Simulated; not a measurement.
# Pb2Ag2Br2O2, PBE: a self-consistent calculation at fixed positions

Program: an electronic-structure code (development build), plane waves with its own PAW datasets. The cell is strained, with displaced atoms. It was generated, and needn't be a real material.

## Input

Lengths are in Å, energies in eV and positions fractional. Keys for the starting density, mixing and convergence are left out.

```yaml
crystal:
  lattice:
    - [3.988302, 0.118288, 0.004712]
    - [0.118288, 4.07633, -0.035566]
    - [0.013103, -0.098899, 11.573529]
  atoms:
    - { symbol: Pb, position: [0.265017, 0.291172, 0.891228] }
    - { symbol: Pb, position: [0.741658, 0.770719, 0.109144] }
    - { symbol: Ag, position: [0.224635, 0.271185, 0.337158] }
    - { symbol: Ag, position: [0.769256, 0.765115, 0.653801] }
    - { symbol: Br, position: [0.309319, 0.231918, 0.594924] }
    - { symbol: Br, position: [0.81895, 0.774774, 0.408634] }
    - { symbol: O, position: [0.724634, 0.311997, 0.010867] }
    - { symbol: O, position: [0.227559, 0.774526, 0.003719] }
kpoints:
  mp_grid: { grid: [5, 5, 2], shift: [0.0, 0.5, 0.5] }
magnetization:
  spin_polarized: false
scf:
  occupations: { method: gaussian, width: 0.1988 }
  lower_state_search: "off"
hamiltonian:
  pseudopotentials: { kind: paw }
  xc: pbe
total_charge: 1
basis:
  ecutwfc: 420
```

## Result

- Free energy: -45701.5357 eV per cell, -5712.6920 eV per atom (its zero depends on the PAW datasets)
- Energy extrapolated to zero smearing: -45701.4865 eV per cell
- Valence electrons: 91
- k-points at the start of the run: 25
- Spin: not polarised

Electrons near each atom are the smooth valence density's integral over a sphere (radii in Å: Pb 1.40, Ag 1.40, Br 1.40, O 0.95). The spheres may overlap, only waves up to 11 Å⁻¹ are summed, and the values aren't ionic charges.

| Atom | Electrons |
|---|---|
| Pb 1 | 11.81 |
| Pb 2 | 11.89 |
| Ag 3 | 17.78 |
| Ag 4 | 17.78 |
| Br 5 | 5.97 |
| Br 6 | 5.97 |
| O 7 | 5.56 |
| O 8 | 5.54 |

Long-wave Fourier components of the smooth valence density, as its integral over the cell times exp(-iG·r), in electrons:

| h k l | d, Å | Re | Im |
|---|---|---|---|
| 0 0 1 | 11.572 | 1.28 | -1.02 |
| 0 0 2 | 5.786 | 6.49 | -1.93 |
| 0 1 0 | 4.071 | -1.74 | 0.56 |
| 1 0 0 | 3.983 | 2.92 | -0.05 |
| 0 1 -1 | 3.861 | 5.83 | -0.85 |
| 0 0 3 | 3.857 | 31.9 | 1.02 |
| 0 1 1 | 3.819 | -11.2 | 0.28 |
| 1 0 1 | 3.770 | -11.7 | -3.17 |
| 1 0 -1 | 3.763 | 4.68 | 1.75 |
| 0 1 -2 | 3.357 | -34.5 | 7.48 |
| 0 1 2 | 3.302 | 33.0 | -3.75 |
| 1 0 2 | 3.286 | 33.2 | 3.91 |
| 1 0 -2 | 3.276 | -36.7 | -1.21 |
| 1 1 0 | 2.934 | -34.8 | 6.51 |

This state isn't known to be the ground state.
